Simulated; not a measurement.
# Al4I2Hg4, r2SCAN: a self-consistent calculation at fixed positions

Program: an electronic-structure code (development build), plane waves with its own PAW datasets. The cell is a known structure type with other elements put in, then strained and with its atoms displaced. It was generated, and needn't be a real material.

## Input

Lengths are in Å, energies in eV and positions fractional. Keys for the starting density, mixing and convergence are left out.

```yaml
crystal:
  lattice:
    - [4.323526, 0.150808, 0.069338]
    - [-2.031159, 3.765452, 0.071611]
    - [0.27922, 0.494192, 17.415032]
  atoms:
    - { symbol: Al, position: [0.649288, 0.28248, 0.003227] }
    - { symbol: Al, position: [0.366928, 0.733839, 0.519536] }
    - { symbol: Al, position: [0.620363, 0.319808, 0.479829] }
    - { symbol: Al, position: [0.343227, 0.644719, 0.991502] }
    - { symbol: I, position: [0.400187, 0.665971, 0.251492] }
    - { symbol: I, position: [0.713149, 0.358119, 0.7629] }
    - { symbol: Hg, position: [0.036786, 0.089024, 0.1206] }
    - { symbol: Hg, position: [0.94892, 0.993727, 0.615805] }
    - { symbol: Hg, position: [0.092594, 0.017786, 0.379336] }
    - { symbol: Hg, position: [0.988874, 0.048246, 0.885417] }
kpoints:
  mp_grid: { grid: [5, 5, 1], shift: [0.5, 0.5, 0.0] }
magnetization:
  spin_polarized: false
scf:
  occupations: { method: fermi_dirac }
  lower_state_search: "off"
hamiltonian:
  pseudopotentials: { kind: paw }
  xc: r2scan
basis:
  ecutwfc: 500
```

## Result

- Free energy: -72526.7312 eV per cell, -7252.6731 eV per atom (its zero depends on the PAW datasets)
- Energy extrapolated to zero smearing: -72526.6650 eV per cell
- Valence electrons: 126
- k-points at the start of the run: 13
- Spin: not polarised

Electrons near each atom are the smooth valence density's integral over a sphere (radii in Å: Al 1.40, I 1.40, Hg 1.40). The spheres may overlap, only waves up to 11 Å⁻¹ are summed, and the values aren't ionic charges.

| Atom | Electrons |
|---|---|
| Al 1 | 2.05 |
| Al 2 | 2.02 |
| Al 3 | 2.02 |
| Al 4 | 2.04 |
| I 5 | 15.03 |
| I 6 | 15.03 |
| Hg 7 | 18.47 |
| Hg 8 | 18.49 |
| Hg 9 | 18.49 |
| Hg 10 | 18.49 |

Long-wave Fourier components of the smooth valence density, as its integral over the cell times exp(-iG·r), in electrons:

| h k l | d, Å | Re | Im |
|---|---|---|---|
| 0 0 1 | 17.389 | 1.34 | -0.96 |
| 0 0 2 | 8.694 | -15.1 | 2.99 |
| 0 0 3 | 5.796 | -2.49 | 2.73 |
| 0 0 4 | 4.347 | -31.2 | -3.98 |
| 1 0 0 | 3.873 | 40.3 | -1.24 |
| 0 1 0 | 3.830 | 41.1 | -12.4 |
| 1 0 1 | 3.824 | -28.0 | 9.47 |
| 0 1 1 | 3.784 | 12.5 | -10.4 |
| 1 0 -1 | 3.738 | 32.1 | -5.82 |
| 0 1 -1 | 3.698 | -18.0 | -8.17 |
| 1 -1 0 | 3.655 | 43.6 | 9.76 |
| 1 0 2 | 3.610 | 20.8 | -6.36 |
| 1 -1 -1 | 3.578 | -13.3 | 14.6 |
| 0 1 2 | 3.577 | 17.3 | -2.22 |

This state isn't known to be the ground state.
